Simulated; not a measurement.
# F6CdTi, PBEsol with spin-orbit coupling: a self-consistent calculation at fixed positions

Program: an electronic-structure code (development build), plane waves with its own PAW datasets. The cell is strained, with displaced atoms. It was generated, and needn't be a real material.

## Input

Lengths are in Å, energies in eV and positions fractional. Keys for the starting density, mixing and convergence are left out.

```yaml
crystal:
  lattice:
    - [5.322927, -0.038836, 0.026906]
    - [-2.695097, 4.647032, 0.166654]
    - [-2.648931, 1.745481, 4.832146]
  atoms:
    - { symbol: F, position: [0.398084, 0.96975, 0.209694] }
    - { symbol: F, position: [0.052329, 0.208588, 0.209835] }
    - { symbol: F, position: [0.77143, 0.594648, 0.210101] }
    - { symbol: F, position: [0.607984, 0.035537, 0.790609] }
    - { symbol: F, position: [0.934664, 0.745303, 0.806473] }
    - { symbol: F, position: [0.195745, 0.37355, 0.790133] }
    - { symbol: Cd, position: [0.997299, 0.006657, 0.004755] }
    - { symbol: Ti, position: [0.493176, 0.482842, 0.488518], spin: 1, spin_axis: [-0.45826, 0.30196, 0.83595] }
kpoints:
  mp_grid: { grid: [4, 4, 4], shift: [0.0, 0.0, 0.5] }
magnetization:
  noncollinear: true
  spin_orbit: true
scf:
  occupations: { method: fermi_dirac }
hamiltonian:
  pseudopotentials: { kind: paw_fr }
  xc: pbesol
basis:
  ecutwfc: 420
```

## Result

- Free energy: -15458.4547 eV per cell, -1932.3068 eV per atom (its zero depends on the PAW datasets)
- Energy extrapolated to zero smearing: -15458.3691 eV per cell
- Valence electrons: 74
- k-points at the start of the run: 64
- Spin: spinor wavefunctions
- Total spin moment of the cell: about (-0.1, 0.1, 0.1) μB

Electrons near each atom are the smooth valence density's integral over a sphere (radii in Å: F 0.96, Cd 1.40, Ti 1.40). The spheres may overlap, only waves up to 11 Å⁻¹ are summed, and the values aren't ionic charges. The spin moments are the program's own, under a smooth weight round each atom that overlaps its neighbours', so an atom can show some of a neighbour's spin and they needn't add up to the total.

| Atom | Electrons | Spin moment (x, y, z), μB |
|---|---|---|
| F 1 | 6.66 | 0.03, -0.02, -0.06 |
| F 2 | 6.73 | 0.04, -0.02, -0.07 |
| F 3 | 6.67 | 0.04, -0.03, -0.08 |
| F 4 | 6.69 | 0.03, -0.02, -0.06 |
| F 5 | 6.62 | 0.04, -0.02, -0.06 |
| F 6 | 6.77 | 0.06, -0.04, -0.10 |
| Cd 7 | 20.43 | 0.11, -0.08, -0.20 |
| Ti 8 | 10.01 | -0.32, 0.23, 0.60 |

Long-wave Fourier components of the smooth valence density, as the integral over the cell of the density times exp(-iG·r), in electrons:

| h k l | d, Å | Re | Im |
|---|---|---|---|
| 0 0 1 | 4.775 | 17.7 | -1.33 |
| 1 -1 -1 | 4.454 | 13.3 | 3.12 |
| 1 0 0 | 4.425 | 12.1 | 0.89 |
| 0 1 0 | 4.298 | 11.5 | -2.53 |
| 0 1 1 | 4.025 | 23.2 | -0.25 |
| 1 -1 0 | 3.844 | 23.4 | -0.22 |
| 1 0 -1 | 3.778 | 24.9 | -0.07 |
| 1 0 1 | 2.889 | 21.3 | 1.89 |
| 1 -1 -2 | 2.876 | 21.2 | 0.09 |
| 0 1 -1 | 2.729 | 21.2 | 1.23 |
| 1 -2 -1 | 2.682 | 4.26 | 2.18 |
| 2 -1 -1 | 2.661 | 7.22 | 0.91 |
| 1 1 0 | 2.647 | 1.62 | -1.23 |
| 0 1 2 | 2.523 | 1.36 | -1.96 |

This state isn't known to be the ground state.
